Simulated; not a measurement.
# S2NiSc, r2SCAN: a self-consistent calculation at fixed positions

Program: an electronic-structure code (development build), plane waves with its own PAW datasets. The cell is a known structure type with other elements put in, then strained and with its atoms displaced. It was generated, and needn't be a real material.

## Input

Lengths are in Å, energies in eV and positions fractional. Keys for the starting density, mixing and convergence are left out.

```yaml
crystal:
  lattice:
    - [1.806963, 3.11838, 0.005076]
    - [-1.797108, 3.11269, -0.006567]
    - [0.019017, -0.001406, 5.904602]
  atoms:
    - { symbol: S, position: [0.358739, 0.257128, 0.769529] }
    - { symbol: S, position: [0.649344, 0.622319, 0.24544] }
    - { symbol: Ni, position: [0.399452, 0.299196, 0.389419] }
    - { symbol: Sc, position: [0.0193, 0.99413, 0.034005] }
kpoints:
  mp_grid: { grid: [6, 6, 3], shift: [0.0, 0.0, 0.5] }
magnetization:
  spin_polarized: false
scf:
  occupations: { method: cold, width: 0.0873 }
  lower_state_search: "off"
hamiltonian:
  pseudopotentials: { kind: paw }
  xc: r2scan
basis:
  ecutwfc: 500
```

## Result

- Free energy: -9802.1547 eV per cell, -2450.5387 eV per atom (its zero depends on the PAW datasets)
- Energy extrapolated to zero smearing: -9802.1556 eV per cell
- Valence electrons: 41
- k-points at the start of the run: 56
- Spin: not polarised

Electrons near each atom are the smooth valence density's integral over a sphere (radii in Å: S 1.32, Ni 1.38, Sc 1.40). The spheres may overlap, only waves up to 11 Å⁻¹ are summed, and the values aren't ionic charges.

| Atom | Electrons |
|---|---|
| S 1 | 5.44 |
| S 2 | 5.98 |
| Ni 3 | 18.09 |
| Sc 4 | 9.92 |

Long-wave Fourier components of the smooth valence density, as its integral over the cell times exp(-iG·r), in electrons:

| h k l | d, Å | Re | Im |
|---|---|---|---|
| 0 0 1 | 5.904 | -2.99 | -12.5 |
| 1 0 0 | 3.124 | -8.19 | -8.86 |
| 1 1 0 | 3.115 | -0.33 | 11.7 |
| 0 1 0 | 3.115 | 0.14 | -13.8 |
| 0 0 2 | 2.952 | 2.96 | 11.2 |
| 1 0 1 | 2.768 | 12.0 | 10.5 |
| 0 1 -1 | 2.762 | 12.9 | 6.65 |
| 1 1 -1 | 2.756 | 4.45 | -9.89 |
| 1 0 -1 | 2.755 | 15.1 | -0.45 |
| 1 1 1 | 2.755 | 12.7 | -9.89 |
| 0 1 1 | 2.749 | 4.50 | 12.3 |
| 1 0 2 | 2.151 | 10.4 | -12.6 |
| 0 1 -2 | 2.149 | -6.58 | 3.69 |
| 1 1 -2 | 2.143 | 15.2 | 7.47 |

This state isn't known to be the ground state.
